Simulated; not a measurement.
# RhF6Bi, PBE +U: a self-consistent calculation at fixed positions

Program: an electronic-structure code (development build), plane waves with its own PAW datasets. The cell is a crystal's, with a point defect. It was generated, and needn't be a real material.

## Input

Lengths are in Å, energies in eV and positions fractional. Keys for the starting density, mixing and convergence are left out.

```yaml
crystal:
  lattice:
    - [2.656924, 4.588452, 0.00158]
    - [-2.666027, 4.593708, -0.011243]
    - [0.014856, -3.065864, 4.938453]
  atoms:
    - { symbol: Rh, position: [0.239727, 0.62243, 0.775379], spin: 1.0 }
    - { symbol: F, position: [0.892672, 0.246757, 0.766767] }
    - { symbol: F, position: [0.613367, 0.910392, 0.778765] }
    - { symbol: F, position: [0.752164, 0.363355, 0.215589] }
    - { symbol: F, position: [0.090372, 0.748199, 0.219419] }
    - { symbol: F, position: [0.373724, 0.105996, 0.231326] }
    - { symbol: F, position: [0.983989, 0.002378, 0.993594] }
    - { symbol: Bi, position: [0.500956, 0.503931, 0.50326] }
kpoints:
  mp_grid: { grid: [4, 4, 4], shift: [0.5, 0.5, 0.5] }
magnetization:
  spin_polarized: true
scf:
  occupations: { method: fermi_dirac }
  lower_state_search: "off"
hamiltonian:
  pseudopotentials: { kind: paw }
  xc: pbe
  hubbard:
    projectors: all-electron-ortho-atomic
    sites:
      - { l: d, u_eff: 3.86, site: 0 }
      - { l: p, u_eff: 0.0, site: 1 }
      - { l: p, u_eff: 0.0, site: 2 }
      - { l: p, u_eff: 0.0, site: 3 }
      - { l: p, u_eff: 0.0, site: 4 }
      - { l: p, u_eff: 0.0, site: 5 }
      - { l: p, u_eff: 0.0, site: 6 }
    v: [{ species: [Rh, F], l: [d, p], v: 0.75, r_cut: 2.404 }]
total_charge: 1
basis:
  ecutwfc: 420
```

## Result

- Free energy: -23640.3034 eV per cell, -2955.0379 eV per atom (its zero depends on the PAW datasets)
- Energy extrapolated to zero smearing: -23640.2590 eV per cell
- Valence electrons: 73
- k-points at the start of the run: 32
- Spin: collinear
- Total spin moment of the cell: about 1.0 μB

Electrons near each atom are the smooth valence density's integral over a sphere (radii in Å: Rh 1.40, F 0.96, Bi 1.40). The spheres may overlap, only waves up to 11 Å⁻¹ are summed, and the values aren't ionic charges. The spin moments are the program's own, from other spheres that don't overlap.

| Atom | Electrons | Spin moment, μB |
|---|---|---|
| Rh 1 | 15.81 | 1.52 |
| F 2 | 6.56 | -0.11 |
| F 3 | 6.54 | -0.20 |
| F 4 | 6.54 | 0.04 |
| F 5 | 6.52 | -0.22 |
| F 6 | 6.54 | -0.16 |
| F 7 | 6.44 | -0.46 |
| Bi 8 | 12.83 | 0.01 |

Long-wave Fourier components of the smooth valence density, as its integral over the cell times exp(-iG·r), in electrons:

| h k l | d, Å | Re | Im |
|---|---|---|---|
| 0 0 1 | 4.935 | 2.50 | 7.79 |
| 1 0 0 | 4.398 | -2.45 | -6.09 |
| 0 1 0 | 4.394 | -7.63 | 4.13 |
| 1 1 -1 | 4.388 | 2.75 | -3.18 |
| 0 1 -1 | 3.922 | 22.7 | 5.20 |
| 1 0 -1 | 3.902 | 12.7 | -0.14 |
| 1 1 0 | 3.898 | 23.2 | 6.28 |
| 1 0 1 | 2.888 | 15.0 | 0.09 |
| 1 1 -2 | 2.885 | 8.41 | -3.54 |
| 0 1 1 | 2.879 | 5.34 | -2.91 |
| 1 -1 0 | 2.661 | -7.06 | 3.59 |
| 1 2 -1 | 2.656 | -3.95 | 4.25 |
| 2 1 -1 | 2.651 | -4.23 | -4.12 |
| 0 1 -2 | 2.497 | 2.04 | -2.51 |

This state isn't known to be the ground state.
